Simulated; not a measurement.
# Er3Ga2NiAl3, r2SCAN: a self-consistent calculation at fixed positions

Program: an electronic-structure code (development build), plane waves with its own PAW datasets. The cell is a known structure type with other elements put in, at an estimated volume. It was generated, and needn't be a real material.

## Input

Lengths are in Å, energies in eV and positions fractional. Keys for the starting density, mixing and convergence are left out.

```yaml
crystal:
  lattice:
    - [6.881761, 0.0, 0.0]
    - [-3.440881, 5.95978, 0.0]
    - [0.0, 0.0, 4.175767]
  atoms:
    - { symbol: Er, position: [0.0, 0.40859, 0.5] }
    - { symbol: Er, position: [0.40859, 0.0, 0.5] }
    - { symbol: Er, position: [0.59141, 0.59141, 0.5] }
    - { symbol: Ga, position: [0.6667, 0.3333, 0.0] }
    - { symbol: Ga, position: [0.3333, 0.6667, 0.0] }
    - { symbol: Ni, position: [0.0, 0.0, 0.5] }
    - { symbol: Al, position: [0.7666, 0.0, 0.0] }
    - { symbol: Al, position: [0.2334, 0.2334, 0.0] }
    - { symbol: Al, position: [0.0, 0.7666, 0.0] }
kpoints:
  mp_grid: { grid: [3, 3, 4], shift: [0.0, 0.0, 0.5] }
magnetization:
  spin_polarized: false
scf:
  occupations: { method: fermi_dirac }
  lower_state_search: standard
hamiltonian:
  pseudopotentials: { kind: paw }
  xc: r2scan
basis:
  ecutwfc: 500
```

## Result

- Free energy: -51342.6897 eV per cell, -5704.7433 eV per atom (its zero depends on the PAW datasets)
- Energy extrapolated to zero smearing: -51342.0975 eV per cell
- Valence electrons: 119
- k-points at the start of the run: 18 (the crystal's symmetry wasn't imposed)
- Spin: not polarised

Electrons near each atom are the smooth valence density's integral over a sphere (radii in Å: Er 1.40, Ga 1.40, Ni 1.38, Al 1.40). The spheres may overlap, only waves up to 11 Å⁻¹ are summed, and the values aren't ionic charges.

| Atom | Electrons |
|---|---|
| Er 1 | 20.01 |
| Er 2 | 20.01 |
| Er 3 | 20.02 |
| Ga 4 | 12.26 |
| Ga 5 | 12.26 |
| Ni 6 | 17.70 |
| Al 7 | 2.18 |
| Al 8 | 2.18 |
| Al 9 | 2.18 |

Long-wave Fourier components of the smooth valence density, as its integral over the cell times exp(-iG·r), in electrons:

| h k l | d, Å | Re | Im |
|---|---|---|---|
| 1 -1 0 | 5.960 | -5.73 | 0.00 |
| 0 1 0 | 5.960 | -5.72 | 0.00 |
| 1 0 0 | 5.960 | -5.72 | 0.00 |
| 0 0 1 | 4.176 | -42.3 | 0.01 |
| 1 -2 0 | 3.441 | 13.6 | -30.0 |
| 2 -1 0 | 3.441 | 13.6 | 30.0 |
| 1 1 0 | 3.441 | 13.6 | -30.0 |
| 1 -1 1 | 3.420 | -12.6 | 0.00 |
| 1 -1 -1 | 3.420 | -12.6 | 0.00 |
| 0 1 1 | 3.420 | -12.6 | 0.00 |
| 0 1 -1 | 3.420 | -12.6 | 0.00 |
| 1 0 1 | 3.420 | -12.6 | 0.00 |
| 1 0 -1 | 3.420 | -12.6 | 0.00 |
| 2 -2 0 | 2.980 | 30.2 | 0.00 |

This state isn't known to be the ground state.
